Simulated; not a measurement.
# Sn6Hf10, a composed functional: a self-consistent calculation at fixed positions

Program: an electronic-structure code (development build), plane waves with its own PAW datasets. The cell is disordered. It was generated, and needn't be a real material.

## Input

Lengths are in Å, energies in eV and positions fractional. Keys for the starting density, mixing and convergence are left out.

```yaml
crystal:
  lattice:
    - [6.717452, -0.395041, 0.62296]
    - [-1.58094, 6.842152, -1.46382]
    - [-1.257271, 0.837643, 8.222876]
  atoms:
    - { symbol: Sn, position: [0.004022, 0.045812, 0.694877] }
    - { symbol: Sn, position: [0.61325, 0.409224, 0.920525] }
    - { symbol: Sn, position: [0.284419, 0.648376, 0.088631] }
    - { symbol: Sn, position: [0.469692, 0.846437, 0.362418] }
    - { symbol: Sn, position: [0.275953, 0.479415, 0.798846] }
    - { symbol: Sn, position: [0.343216, 0.243876, 0.568213] }
    - { symbol: Hf, position: [0.887862, 0.55836, 0.204355] }
    - { symbol: Hf, position: [0.434734, 0.383358, 0.26251] }
    - { symbol: Hf, position: [0.356347, 0.043016, 0.996753] }
    - { symbol: Hf, position: [0.800847, 0.20231, 0.397405] }
    - { symbol: Hf, position: [0.015125, 0.245387, 0.006232] }
    - { symbol: Hf, position: [0.583723, 0.814394, 0.712431] }
    - { symbol: Hf, position: [0.134081, 0.644863, 0.533398] }
    - { symbol: Hf, position: [0.705389, 0.866265, 0.079792] }
    - { symbol: Hf, position: [0.977197, 0.704566, 0.861878] }
    - { symbol: Hf, position: [0.114716, 0.990862, 0.297588] }
kpoints:
  mp_grid: { grid: [3, 3, 2], shift: [0.0, 0.5, 0.5] }
magnetization:
  spin_polarized: false
scf:
  occupations: { method: fermi_dirac }
  lower_state_search: "off"
hamiltonian:
  pseudopotentials: { kind: paw }
  xc: { exchange: pbe, correlation: lda }
basis:
  ecutwfc: 420
```

## Result

- Free energy: -194529.3453 eV per cell, -12158.0841 eV per atom (its zero depends on the PAW datasets)
- Energy extrapolated to zero smearing: -194529.0722 eV per cell
- Valence electrons: 344
- k-points at the start of the run: 9
- Spin: not polarised

Electrons near each atom are the smooth valence density's integral over a sphere (radii in Å: Sn 1.40, Hf 1.40). The spheres may overlap, only waves up to 11 Å⁻¹ are summed, and the values aren't ionic charges.

| Atom | Electrons |
|---|---|
| Sn 1 | 12.54 |
| Sn 2 | 12.55 |
| Sn 3 | 12.84 |
| Sn 4 | 12.60 |
| Sn 5 | 12.80 |
| Sn 6 | 12.52 |
| Hf 7 | 24.15 |
| Hf 8 | 24.00 |
| Hf 9 | 24.05 |
| Hf 10 | 23.87 |
| Hf 11 | 24.03 |
| Hf 12 | 23.90 |
| Hf 13 | 23.97 |
| Hf 14 | 24.12 |
| Hf 15 | 24.13 |
| Hf 16 | 24.08 |

Long-wave Fourier components of the smooth valence density, as its integral over the cell times exp(-iG·r), in electrons:

| h k l | d, Å | Re | Im |
|---|---|---|---|
| 0 0 1 | 8.305 | 36.5 | -31.3 |
| 0 1 0 | 6.826 | 7.74 | 18.3 |
| 1 0 0 | 6.434 | 22.0 | -16.5 |
| 1 -1 0 | 5.593 | 2.81 | 2.50 |
| 0 1 -1 | 5.539 | 27.9 | 6.55 |
| 1 0 -1 | 5.323 | -6.23 | 12.1 |
| 0 1 1 | 5.043 | -27.1 | 4.63 |
| 1 0 1 | 4.878 | 10.1 | 9.55 |
| 1 -1 -1 | 4.639 | 39.7 | -12.4 |
| 1 -1 1 | 4.639 | -2.04 | -6.33 |
| 0 0 2 | 4.152 | -0.85 | 9.06 |
| 1 1 0 | 4.107 | -15.3 | 7.57 |
| 1 1 -1 | 3.862 | -26.0 | 0.60 |
| 0 1 -2 | 3.708 | -7.32 | -26.7 |

This state isn't known to be the ground state.
